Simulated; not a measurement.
# La4Pb2Zn10, PBE: a self-consistent calculation at fixed positions

Program: an electronic-structure code (development build), plane waves with its own PAW datasets. The cell is disordered. It was generated, and needn't be a real material.

## Input

Lengths are in Å, energies in eV and positions fractional. Keys for the starting density, mixing and convergence are left out.

```yaml
crystal:
  lattice:
    - [8.055577, 0.983167, -0.936001]
    - [1.367429, 7.343802, 0.219446]
    - [-0.43676, -0.076527, 6.639678]
  atoms:
    - { symbol: La, position: [0.417869, 0.764312, 0.544765] }
    - { symbol: La, position: [0.001853, 0.854382, 0.203094] }
    - { symbol: La, position: [0.195848, 0.219408, 0.294456] }
    - { symbol: La, position: [0.906954, 0.184963, 0.741829] }
    - { symbol: Pb, position: [0.893627, 0.761597, 0.740065] }
    - { symbol: Pb, position: [0.541699, 0.336552, 0.43117] }
    - { symbol: Zn, position: [0.50498, 0.381397, 0.822761] }
    - { symbol: Zn, position: [0.859898, 0.537187, 0.300479] }
    - { symbol: Zn, position: [0.683979, 0.965369, 0.41332] }
    - { symbol: Zn, position: [0.515511, 0.115697, 0.067883] }
    - { symbol: Zn, position: [0.261599, 0.636504, 0.94305] }
    - { symbol: Zn, position: [0.226977, 0.315944, 0.859883] }
    - { symbol: Zn, position: [0.720039, 0.563463, 0.896111] }
    - { symbol: Zn, position: [0.762478, 0.260686, 0.167842] }
    - { symbol: Zn, position: [0.564387, 0.768718, 0.148431] }
    - { symbol: Zn, position: [0.14376, 0.555018, 0.558679] }
kpoints:
  mp_grid: { grid: [3, 3, 3], shift: [0.5, 0.0, 0.0] }
magnetization:
  spin_polarized: false
scf:
  occupations: { method: fermi_dirac }
  lower_state_search: "off"
hamiltonian:
  pseudopotentials: { kind: paw }
  xc: pbe
basis:
  ecutwfc: 420
```

## Result

- Free energy: -82002.8570 eV per cell, -5125.1786 eV per atom (its zero depends on the PAW datasets)
- Energy extrapolated to zero smearing: -82002.6674 eV per cell
- Valence electrons: 192
- k-points at the start of the run: 14
- Spin: not polarised

Electrons near each atom are the smooth valence density's integral over a sphere (radii in Å: La 1.40, Pb 1.40, Zn 1.40). The spheres may overlap, only waves up to 11 Å⁻¹ are summed, and the values aren't ionic charges.

| Atom | Electrons |
|---|---|
| La 1 | 8.24 |
| La 2 | 8.31 |
| La 3 | 8.28 |
| La 4 | 8.23 |
| Pb 5 | 12.22 |
| Pb 6 | 12.24 |
| Zn 7 | 11.44 |
| Zn 8 | 11.29 |
| Zn 9 | 11.44 |
| Zn 10 | 11.39 |
| Zn 11 | 11.19 |
| Zn 12 | 11.38 |
| Zn 13 | 11.37 |
| Zn 14 | 11.38 |
| Zn 15 | 11.29 |
| Zn 16 | 11.40 |

Long-wave Fourier components of the smooth valence density, as its integral over the cell times exp(-iG·r), in electrons:

| h k l | d, Å | Re | Im |
|---|---|---|---|
| 1 0 0 | 7.662 | -13.9 | 18.7 |
| 0 1 0 | 7.126 | -25.8 | -2.97 |
| 0 0 1 | 6.532 | 9.58 | -4.86 |
| 1 1 0 | 6.239 | -6.08 | 23.6 |
| 1 0 -1 | 5.517 | -26.3 | -8.21 |
| 0 1 1 | 4.974 | -8.01 | -25.3 |
| 1 1 -1 | 4.756 | 15.5 | -17.2 |
| 0 1 -1 | 4.671 | 0.53 | 15.0 |
| 1 -1 0 | 4.575 | -0.51 | -2.71 |
| 1 0 1 | 4.560 | 8.86 | 6.91 |
| 1 1 1 | 4.302 | -9.95 | -1.93 |
| 1 -1 -1 | 4.053 | 9.41 | -26.6 |
| 2 1 0 | 3.900 | 7.10 | 2.78 |
| 2 0 0 | 3.831 | -5.24 | -8.80 |

This state isn't known to be the ground state.
